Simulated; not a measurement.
# In5IrYb, PBE: a self-consistent calculation at fixed positions

Program: an electronic-structure code (development build), plane waves with its own PAW datasets. The cell is strained, with displaced atoms. It was generated, and needn't be a real material.

## Input

Lengths are in Å, energies in eV and positions fractional. Keys for the starting density, mixing and convergence are left out.

```yaml
crystal:
  lattice:
    - [4.710578, 0.111725, 0.047656]
    - [0.111725, 4.41464, 0.025115]
    - [0.076361, 0.040242, 7.454027]
  atoms:
    - { symbol: In, position: [0.474429, 0.494355, 0.996705] }
    - { symbol: Ir, position: [0.00243, 0.985507, 0.496978] }
    - { symbol: In, position: [0.487067, 0.997533, 0.31449] }
    - { symbol: In, position: [0.032982, 0.462389, 0.273527] }
    - { symbol: In, position: [0.511344, 0.984965, 0.70564] }
    - { symbol: In, position: [0.005045, 0.484739, 0.687404] }
    - { symbol: Yb, position: [0.966301, 0.984072, 0.984969] }
kpoints:
  mp_grid: { grid: [4, 4, 3], shift: [0.5, 0.5, 0.5] }
magnetization:
  spin_polarized: true
scf:
  occupations: { method: fermi_dirac }
hamiltonian:
  pseudopotentials: { kind: paw }
  xc: pbe
basis:
  ecutwfc: 420
```

## Result

- Free energy: -53721.2904 eV per cell, -7674.4701 eV per atom (its zero depends on the PAW datasets)
- Energy extrapolated to zero smearing: -53721.2242 eV per cell
- Valence electrons: 106
- k-points at the start of the run: 24
- Spin: collinear, with every site's spin moment under 0.01 μB

Electrons near each atom are the smooth valence density's integral over a sphere (radii in Å: In 1.40, Ir 1.40, Yb 1.40). The spheres may overlap, only waves up to 11 Å⁻¹ are summed, and the values aren't ionic charges.

| Atom | Electrons |
|---|---|
| In 1 | 11.55 |
| Ir 2 | 16.11 |
| In 3 | 11.57 |
| In 4 | 11.61 |
| In 5 | 11.57 |
| In 6 | 11.64 |
| Yb 7 | 22.13 |

Long-wave Fourier components of the smooth valence density, as the integral over the cell of the density times exp(-iG·r), in electrons:

| h k l | d, Å | Re | Im |
|---|---|---|---|
| 0 0 1 | 7.453 | 4.28 | 1.78 |
| 1 0 0 | 4.705 | 23.1 | -0.09 |
| 0 1 0 | 4.411 | 23.2 | 0.67 |
| 1 0 1 | 4.015 | -5.37 | 3.70 |
| 1 0 -1 | 3.943 | 1.28 | 2.66 |
| 0 1 1 | 3.813 | -6.24 | 2.84 |
| 0 1 -1 | 3.779 | -1.95 | -1.29 |
| 0 0 2 | 3.726 | 10.5 | 2.33 |
| 1 1 0 | 3.299 | 2.70 | 5.98 |
| 1 -1 0 | 3.142 | 4.34 | 6.91 |
| 1 1 1 | 3.042 | 21.4 | 7.97 |
| 1 1 -1 | 2.993 | 22.7 | 4.71 |
| 1 0 2 | 2.950 | 17.6 | 2.05 |
| 1 -1 1 | 2.902 | 22.6 | 3.85 |

This state isn't known to be the ground state.
